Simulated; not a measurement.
# SiFe2V, a composed functional: a self-consistent calculation at fixed positions

Program: an electronic-structure code (development build), plane waves with its own PAW datasets. The cell is strained, with displaced atoms. It was generated, and needn't be a real material.

## Input

Lengths are in Å, energies in eV and positions fractional. Keys for the starting density, mixing and convergence are left out.

```yaml
crystal:
  lattice:
    - [0.049689, 2.745425, 2.745681]
    - [2.789137, 0.020822, 2.774547]
    - [2.757647, 2.742802, 0.052312]
  atoms:
    - { symbol: Si, position: [0.442747, 0.485993, 0.552936] }
    - { symbol: Fe, position: [0.234176, 0.236049, 0.222829] }
    - { symbol: Fe, position: [0.76529, 0.704761, 0.808158] }
    - { symbol: V, position: [0.996829, 0.993593, 0.998562] }
kpoints:
  mp_grid: { grid: [6, 6, 6], shift: [0.0, 0.0, 0.5] }
magnetization:
  spin_polarized: false
scf:
  occupations: { method: fermi_dirac }
  lower_state_search: "off"
hamiltonian:
  pseudopotentials: { kind: paw }
  xc: { exchange: { pbe: 0.4, rpbe: 0.6 }, correlation: pbesol }
basis:
  ecutwfc: 420
```

## Result

- Free energy: -12535.1237 eV per cell, -3133.7809 eV per atom (its zero depends on the PAW datasets)
- Energy extrapolated to zero smearing: -12535.0687 eV per cell
- Valence electrons: 49
- k-points at the start of the run: 108
- Spin: not polarised

Electrons near each atom are the smooth valence density's integral over a sphere (radii in Å: Si 1.40, Fe 1.40, V 1.40). The spheres may overlap, only waves up to 11 Å⁻¹ are summed, and the values aren't ionic charges.

| Atom | Electrons |
|---|---|
| Si 1 | 4.54 |
| Fe 2 | 16.83 |
| Fe 3 | 16.84 |
| V 4 | 13.12 |

Long-wave Fourier components of the smooth valence density, as the integral over the cell of the density times exp(-iG·r), in electrons:

| h k l | d, Å | Re | Im |
|---|---|---|---|
| 1 1 1 | 3.209 | 1.07 | -0.13 |
| 0 1 0 | 3.177 | 5.10 | -0.21 |
| 1 0 0 | 3.133 | 9.81 | -0.31 |
| 0 0 1 | 3.129 | 13.8 | -0.09 |
| 0 1 1 | 2.748 | -12.8 | -1.79 |
| 1 0 1 | 2.734 | -11.6 | 2.22 |
| 1 1 0 | 2.733 | -12.9 | -3.20 |
| 1 2 1 | 1.967 | 21.1 | 5.04 |
| 1 1 2 | 1.944 | 19.4 | 0.33 |
| 2 1 1 | 1.941 | 20.5 | 1.88 |
| 1 -1 0 | 1.932 | 21.0 | -3.03 |
| 0 1 -1 | 1.925 | 19.8 | 4.36 |
| 1 0 -1 | 1.910 | 21.0 | 1.57 |
| 1 2 2 | 1.673 | 10.2 | 1.56 |

This state isn't known to be the ground state. Spin polarisation was switched off, and a magnetic state may lie much lower.
